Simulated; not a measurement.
# Cr2O6Y2, r2SCAN +U: a self-consistent calculation at fixed positions

Program: an electronic-structure code (development build), plane waves with its own PAW datasets. The cell is a known structure type with other elements put in, at an estimated volume. It was generated, and needn't be a real material.

## Input

Lengths are in Å, energies in eV and positions fractional. Keys for the starting density, mixing and convergence are left out.

```yaml
crystal:
  lattice:
    - [3.95091407, 0.0, 0.0]
    - [0.0, 3.95091407, 0.0]
    - [0.0, 0.0, 7.90182814]
  atoms:
    - { symbol: Cr, position: [0.0, 0.0, 0.0], spin: 3.0 }
    - { symbol: Cr, position: [0.0, 0.0, 0.5], spin: -3.0 }
    - { symbol: O, position: [0.5, 0.0, 0.0] }
    - { symbol: O, position: [0.5, 0.0, 0.5] }
    - { symbol: O, position: [0.0, 0.5, 0.0] }
    - { symbol: O, position: [0.0, 0.5, 0.5] }
    - { symbol: O, position: [0.0, 0.0, 0.25] }
    - { symbol: O, position: [0.0, 0.0, 0.75] }
    - { symbol: "Y", position: [0.5, 0.5, 0.25] }
    - { symbol: "Y", position: [0.5, 0.5, 0.75] }
kpoints:
  mp_grid: { grid: [5, 5, 3], shift: [0.0, 0.0, 0.0] }
magnetization:
  spin_polarized: true
scf:
  occupations: { method: fermi_dirac, width: 0.0173 }
hamiltonian:
  pseudopotentials: { kind: paw }
  xc: r2scan
  hubbard:
    projectors: all-electron-ortho-atomic
    sites: [{ species: Cr, l: d, u_eff: 3.68 }]
basis:
  ecutwfc: 500
```

## Result

- Free energy: -17905.1692 eV per cell, -1790.5169 eV per atom (its zero depends on the PAW datasets)
- Energy extrapolated to zero smearing: -17905.1692 eV per cell
- Valence electrons: 86
- k-points at the start of the run: 12
- Spin: collinear
- Total spin moment of the cell: about 0.0 μB

Electrons near each atom are the smooth valence density's integral over a sphere (radii in Å: Cr 1.40, O 0.95, Y 1.40). The spheres may overlap, only waves up to 11 Å⁻¹ are summed, and the values aren't ionic charges. The spin moments are the program's own, from other spheres that don't overlap.

| Atom | Electrons | Spin moment, μB |
|---|---|---|
| Cr 1 | 14.11 | 2.44 |
| Cr 2 | 14.11 | -2.44 |
| O 3 | 5.74 | 0.01 |
| O 4 | 5.74 | -0.01 |
| O 5 | 5.74 | 0.01 |
| O 6 | 5.74 | -0.01 |
| O 7 | 5.73 | 0.00 |
| O 8 | 5.73 | 0.00 |
| Y 9 | 8.46 | 0.00 |
| Y 10 | 8.46 | 0.00 |

Long-wave Fourier components of the smooth valence density, as the integral over the cell of the density times exp(-iG·r), in electrons:

| h k l | d, Å | Re | Im |
|---|---|---|---|
| 0 0 2 | 3.951 | 18.5 | 0.00 |
| 0 1 0 | 3.951 | 18.5 | 0.00 |
| 1 0 0 | 3.951 | 18.5 | 0.00 |
| 0 1 2 | 2.794 | 18.4 | 0.00 |
| 0 1 -2 | 2.794 | 18.4 | 0.00 |
| 1 0 2 | 2.794 | 18.4 | 0.00 |
| 1 0 -2 | 2.794 | 18.4 | 0.00 |
| 1 1 0 | 2.794 | 18.4 | 0.00 |
| 1 -1 0 | 2.794 | 18.4 | 0.00 |
| 1 1 2 | 2.281 | -13.7 | 0.00 |
| 1 1 -2 | 2.281 | -13.7 | 0.00 |
| 1 -1 2 | 2.281 | -13.7 | 0.00 |
| 1 -1 -2 | 2.281 | -13.7 | 0.00 |
| 0 0 4 | 1.976 | 36.4 | 0.00 |

This state isn't known to be the ground state.
